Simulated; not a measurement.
# B2Na2P4K4, r2SCAN: a self-consistent calculation at fixed positions

Program: an electronic-structure code (development build), plane waves with its own PAW datasets. The cell matches entry 8103457 of the Crystallography Open Database, at 1.011 times its volume per atom. It carries a charge of -1 e.

## Input

Lengths are in Å, energies in eV and positions fractional. Keys for the starting density, mixing and convergence are left out.

```yaml
crystal:
  lattice:
    - [0.0, 5.021281, 0.0]
    - [6.303524, -2.510641, 0.0]
    - [-0.064002, 2.510641, -10.408989]
  atoms:
    - { symbol: B, position: [0.5, 0.0, 0.0] }
    - { symbol: Na, position: [0.29713, 0.46063, 0.86637] }
    - { symbol: Na, position: [0.70287, 0.53937, 0.13363] }
    - { symbol: P, position: [0.46684, 0.30779, 0.37411] }
    - { symbol: P, position: [0.53316, 0.69221, 0.62589] }
    - { symbol: K, position: [0.01732, 0.8547, 0.82006] }
    - { symbol: K, position: [0.98268, 0.1453, 0.17994] }
    - { symbol: B, position: [0.5, 0.5, 0.5] }
    - { symbol: P, position: [0.33593, 0.76023, 0.08837] }
    - { symbol: P, position: [0.66407, 0.23977, 0.91163] }
    - { symbol: K, position: [0.17723, 0.7629, 0.40844] }
    - { symbol: K, position: [0.82277, 0.2371, 0.59156] }
kpoints:
  mp_grid: { grid: [4, 3, 2], shift: [0.5, 0.0, 0.0] }
magnetization:
  spin_polarized: false
scf:
  occupations: { method: gaussian, width: 0.0319 }
  lower_state_search: "off"
hamiltonian:
  pseudopotentials: { kind: paw }
  xc: r2scan
total_charge: -1
basis:
  ecutwfc: 500
```

## Result

- Free energy: -12497.7590 eV per cell, -1041.4799 eV per atom (its zero depends on the PAW datasets)
- Energy extrapolated to zero smearing: -12497.7583 eV per cell
- Valence electrons: 81
- k-points at the start of the run: 12
- Spin: not polarised

Electrons near each atom are the smooth valence density's integral over a sphere (radii in Å: B 1.15, Na 1.40, P 1.39, K 1.40). The spheres may overlap, only waves up to 11 Å⁻¹ are summed, and the values aren't ionic charges.

| Atom | Electrons |
|---|---|
| B 1 | 3.09 |
| Na 2 | 8.31 |
| Na 3 | 8.31 |
| P 4 | 4.72 |
| P 5 | 4.72 |
| K 6 | 7.84 |
| K 7 | 7.84 |
| B 8 | 3.08 |
| P 9 | 4.75 |
| P 10 | 4.75 |
| K 11 | 7.85 |
| K 12 | 7.85 |

Long-wave Fourier components of the smooth valence density, as the integral over the cell of the density times exp(-iG·r), in electrons:

| h k l | d, Å | Re | Im |
|---|---|---|---|
| 0 0 1 | 10.409 | 5.96 | 0.00 |
| 0 1 0 | 6.303 | -7.76 | 0.00 |
| 0 1 -1 | 5.407 | 0.22 | 0.00 |
| 0 1 1 | 5.377 | -1.05 | 0.00 |
| 0 0 2 | 5.205 | 3.03 | 0.00 |
| 1 0 0 | 4.554 | 0.20 | 0.00 |
| 1 -1 1 | 4.554 | 0.18 | 0.00 |
| 1 0 1 | 4.550 | 1.00 | 0.00 |
| 1 -1 0 | 4.550 | 1.01 | 0.00 |
| 0 1 -2 | 4.026 | 1.62 | 0.00 |
| 0 1 2 | 4.001 | -6.95 | 0.00 |
| 1 0 -1 | 3.876 | -3.01 | 0.00 |
| 1 -1 2 | 3.876 | -3.00 | 0.00 |
| 1 0 2 | 3.867 | 11.7 | 0.00 |

This state isn't known to be the ground state.
